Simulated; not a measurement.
# O7Zn2V2, r2SCAN: a self-consistent calculation at fixed positions

Program: an electronic-structure code (development build), plane waves with its own PAW datasets. The cell matches entry 1537547 of the Crystallography Open Database, at 0.979 times its volume per atom.

## Input

Lengths are in Å, energies in eV and positions fractional. Keys for the starting density, mixing and convergence are left out.

```yaml
crystal:
  lattice:
    - [3.44116942, 4.18922814, 0.0]
    - [3.44116942, -4.18922814, 0.0]
    - [1.56646575, 0.0, -4.74434033]
  atoms:
    - { symbol: O, position: [0.4091, 0.4091, 0.795] }
    - { symbol: O, position: [0.5909, 0.5909, 0.205] }
    - { symbol: O, position: [0.367, 0.0632, 0.2915] }
    - { symbol: O, position: [0.9368, 0.633, 0.7085] }
    - { symbol: O, position: [0.633, 0.9368, 0.7085] }
    - { symbol: O, position: [0.0632, 0.367, 0.2915] }
    - { symbol: Zn, position: [0.3158, 0.6842, 0.5] }
    - { symbol: Zn, position: [0.6842, 0.3158, 0.5] }
    - { symbol: V, position: [0.2174, 0.2174, 0.0951] }
    - { symbol: V, position: [0.7826, 0.7826, 0.9049] }
    - { symbol: O, position: [0.0, 0.0, 0.0] }
kpoints:
  mp_grid: { grid: [4, 4, 4], shift: [0.0, 0.0, 0.0] }
magnetization:
  spin_polarized: true
scf:
  occupations: { method: tetrahedron }
hamiltonian:
  pseudopotentials: { kind: paw }
  xc: r2scan
basis:
  ecutwfc: 500
```

## Result

- Free energy: -16470.5693 eV per cell, -1497.3245 eV per atom (its zero depends on the PAW datasets)
- Valence electrons: 92
- k-points at the start of the run: 24
- Spin: collinear, with every site's spin moment under 0.01 μB

Electrons near each atom are the smooth valence density's integral over a sphere (radii in Å: O 0.95, Zn 1.40, V 1.40). The spheres may overlap, only waves up to 11 Å⁻¹ are summed, and the values aren't ionic charges.

| Atom | Electrons |
|---|---|
| O 1 | 5.83 |
| O 2 | 5.83 |
| O 3 | 5.84 |
| O 4 | 5.84 |
| O 5 | 5.84 |
| O 6 | 5.84 |
| Zn 7 | 11.24 |
| Zn 8 | 11.24 |
| V 9 | 15.82 |
| V 10 | 15.82 |
| O 11 | 5.90 |

Long-wave Fourier components of the smooth valence density, as the integral over the cell of the density times exp(-iG·r), in electrons:

| h k l | d, Å | Re | Im |
|---|---|---|---|
| 0 1 0 | 5.153 | -4.88 | 0.00 |
| 1 0 0 | 5.153 | -4.88 | 0.00 |
| 0 0 1 | 4.744 | -0.05 | 0.00 |
| 1 -1 0 | 4.189 | 15.4 | 0.00 |
| 0 1 1 | 4.021 | -3.61 | 0.00 |
| 1 0 1 | 4.021 | -3.61 | 0.00 |
| 1 1 0 | 3.268 | -6.93 | 0.00 |
| 1 1 1 | 3.200 | -39.7 | 0.00 |
| 1 -1 1 | 3.140 | 34.2 | 0.00 |
| 1 -1 -1 | 3.140 | 34.2 | 0.00 |
| 0 1 -1 | 3.126 | 26.0 | 0.00 |
| 1 0 -1 | 3.126 | 26.0 | 0.00 |
| 0 2 0 | 2.576 | -11.6 | 0.00 |
| 2 0 0 | 2.576 | -11.6 | 0.00 |

This state isn't known to be the ground state.
